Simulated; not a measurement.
# Li4Zn2O2Se8, r2SCAN: a self-consistent calculation at fixed positions

Program: an electronic-structure code (development build), plane waves with its own PAW datasets. The cell is a known structure type with other elements put in, at an estimated volume. It was generated, and needn't be a real material.

## Input

Lengths are in Å, energies in eV and positions fractional. Keys for the starting density, mixing and convergence are left out.

```yaml
crystal:
  lattice:
    - [6.437671, 0.0, 0.0]
    - [0.0, 6.770399, 0.0]
    - [-0.006992, 0.0, 8.015694]
  atoms:
    - { symbol: Li, position: [0.375, 0.159, 0.358] }
    - { symbol: Li, position: [0.875, 0.841, 0.858] }
    - { symbol: Li, position: [0.371, 0.6693, 0.092] }
    - { symbol: Li, position: [0.871, 0.3307, 0.592] }
    - { symbol: Zn, position: [0.36664, 0.67509, 0.61002] }
    - { symbol: Zn, position: [0.86664, 0.32491, 0.11002] }
    - { symbol: O, position: [0.86643, 0.82667, 0.35889] }
    - { symbol: O, position: [0.36643, 0.17333, 0.85889] }
    - { symbol: Se, position: [0.48956, 0.8181, 0.36109] }
    - { symbol: Se, position: [0.98956, 0.1819, 0.86109] }
    - { symbol: Se, position: [0.48933, 0.343, 0.61073] }
    - { symbol: Se, position: [0.98933, 0.657, 0.11073] }
    - { symbol: Se, position: [0.48955, 0.83501, 0.8544] }
    - { symbol: Se, position: [0.98955, 0.16499, 0.3544] }
    - { symbol: Se, position: [0.997, 0.67102, 0.60871] }
    - { symbol: Se, position: [0.497, 0.32898, 0.10871] }
kpoints:
  mp_grid: { grid: [3, 3, 3], shift: [0.5, 0.0, 0.5] }
magnetization:
  spin_polarized: false
scf:
  occupations: { method: fermi_dirac }
  lower_state_search: "off"
hamiltonian:
  pseudopotentials: { kind: paw }
  xc: r2scan
basis:
  ecutwfc: 500
```

## Result

- Free energy: -52433.1845 eV per cell, -3277.0740 eV per atom (its zero depends on the PAW datasets)
- Energy extrapolated to zero smearing: -52433.1630 eV per cell
- Valence electrons: 176
- k-points at the start of the run: 10
- Spin: not polarised

Electrons near each atom are the smooth valence density's integral over a sphere (radii in Å: Li 1.40, Zn 1.40, O 0.95, Se 1.40). The spheres may overlap, only waves up to 11 Å⁻¹ are summed, and the values aren't ionic charges.

| Atom | Electrons |
|---|---|
| Li 1 | 2.97 |
| Li 2 | 2.97 |
| Li 3 | 3.04 |
| Li 4 | 3.04 |
| Zn 5 | 11.54 |
| Zn 6 | 11.54 |
| O 7 | 5.24 |
| O 8 | 5.24 |
| Se 9 | 14.86 |
| Se 10 | 14.86 |
| Se 11 | 14.85 |
| Se 12 | 14.85 |
| Se 13 | 14.89 |
| Se 14 | 14.89 |
| Se 15 | 14.87 |
| Se 16 | 14.87 |

Long-wave Fourier components of the smooth valence density, as its integral over the cell times exp(-iG·r), in electrons:

| h k l | d, Å | Re | Im |
|---|---|---|---|
| 0 1 0 | 6.770 | -7.45 | 0.00 |
| 0 1 1 | 5.172 | -5.45 | -16.9 |
| 0 1 -1 | 5.172 | 5.45 | -16.9 |
| 1 0 -1 | 5.021 | -6.17 | 17.9 |
| 1 0 1 | 5.017 | 18.3 | -3.75 |
| 1 1 0 | 4.665 | 7.83 | -7.44 |
| 1 -1 0 | 4.665 | -7.83 | 7.44 |
| 1 1 -1 | 4.033 | -4.34 | -6.50 |
| 1 -1 -1 | 4.033 | -4.34 | -6.50 |
| 1 1 1 | 4.031 | -8.79 | -4.46 |
| 1 -1 1 | 4.031 | -8.79 | -4.46 |
| 0 0 2 | 4.008 | 1.25 | -9.43 |
| 0 1 2 | 3.449 | -13.0 | 61.2 |
| 0 1 -2 | 3.449 | -13.0 | -61.2 |

This state isn't known to be the ground state.
